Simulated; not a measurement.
# VO2Ca2Br2, PBE with spin-orbit coupling: a self-consistent calculation at fixed positions

Program: an electronic-structure code (development build), plane waves with its own PAW datasets. The cell is a known structure type with other elements put in, at an estimated volume. It was generated, and needn't be a real material.

## Input

Lengths are in Å, energies in eV and positions fractional. Keys for the starting density, mixing and convergence are left out.

```yaml
crystal:
  lattice:
    - [0.0, 3.84052227, 0.0]
    - [3.84052227, 0.0, 0.0]
    - [1.92026163, 1.92026163, -8.55519689]
  atoms:
    - { symbol: V, position: [0.0, 0.0, 0.0], spin: 2, spin_axis: [0.0, 1.0, 0.0] }
    - { symbol: O, position: [0.5, 0.0, 0.0] }
    - { symbol: O, position: [0.0, 0.5, 0.0] }
    - { symbol: Ca, position: [0.4097, 0.4097, 0.1806] }
    - { symbol: Ca, position: [0.5903, 0.5903, 0.8194] }
    - { symbol: Br, position: [0.1707, 0.1707, 0.6586] }
    - { symbol: Br, position: [0.8293, 0.8293, 0.3414] }
kpoints:
  mp_grid: { grid: [5, 5, 2], shift: [0.5, 0.5, 0.5] }
magnetization:
  noncollinear: true
  spin_orbit: true
scf:
  occupations: { method: fermi_dirac }
hamiltonian:
  pseudopotentials: { kind: paw_fr }
  xc: pbe
basis:
  ecutwfc: 420
```

## Result

- Free energy: -13257.7969 eV per cell, -1893.9710 eV per atom (its zero depends on the PAW datasets)
- Energy extrapolated to zero smearing: -13257.7628 eV per cell
- Valence electrons: 59
- k-points at the start of the run: 25
- Spin: spinor wavefunctions
- Total spin moment of the cell: about (0.0, 3.0, 0.0) μB

Electrons near each atom are the smooth valence density's integral over a sphere (radii in Å: V 1.40, O 0.95, Ca 1.40, Br 1.40). The spheres may overlap, only waves up to 11 Å⁻¹ are summed, and the values aren't ionic charges. The spin moments are the program's own, under a smooth weight round each atom that overlaps its neighbours', so an atom can show some of a neighbour's spin and they needn't add up to the total.

| Atom | Electrons | Spin moment (x, y, z), μB |
|---|---|---|
| V 1 | 13.18 | 0.00, 2.07, 0.00 |
| O 2 | 5.79 | 0.00, 0.28, 0.00 |
| O 3 | 5.79 | 0.00, 0.28, 0.00 |
| Ca 4 | 8.54 | 0.00, 0.06, 0.00 |
| Ca 5 | 8.54 | 0.00, 0.06, 0.00 |
| Br 6 | 6.14 | 0.00, 0.05, 0.00 |
| Br 7 | 6.14 | 0.00, 0.05, 0.00 |

Long-wave Fourier components of the smooth valence density, as its integral over the cell times exp(-iG·r), in electrons:

| h k l | d, Å | Re | Im |
|---|---|---|---|
| 0 0 1 | 8.555 | 24.6 | 0.00 |
| 0 0 2 | 4.278 | 7.90 | 0.00 |
| 0 1 0 | 3.747 | 2.33 | 0.00 |
| 0 1 1 | 3.747 | 2.33 | 0.00 |
| 1 0 0 | 3.747 | 2.33 | 0.00 |
| 1 0 1 | 3.747 | 2.33 | 0.00 |
| 0 1 2 | 3.186 | 3.80 | 0.00 |
| 1 0 2 | 3.186 | 3.80 | 0.00 |
| 0 1 -1 | 3.186 | 3.80 | 0.00 |
| 1 0 -1 | 3.186 | 3.80 | 0.00 |
| 0 0 3 | 2.852 | 11.4 | 0.00 |
| 1 1 1 | 2.716 | 14.3 | 0.00 |
| 1 -1 0 | 2.716 | 14.3 | 0.00 |
| 1 -1 1 | 2.588 | 1.37 | 0.00 |

This state isn't known to be the ground state.
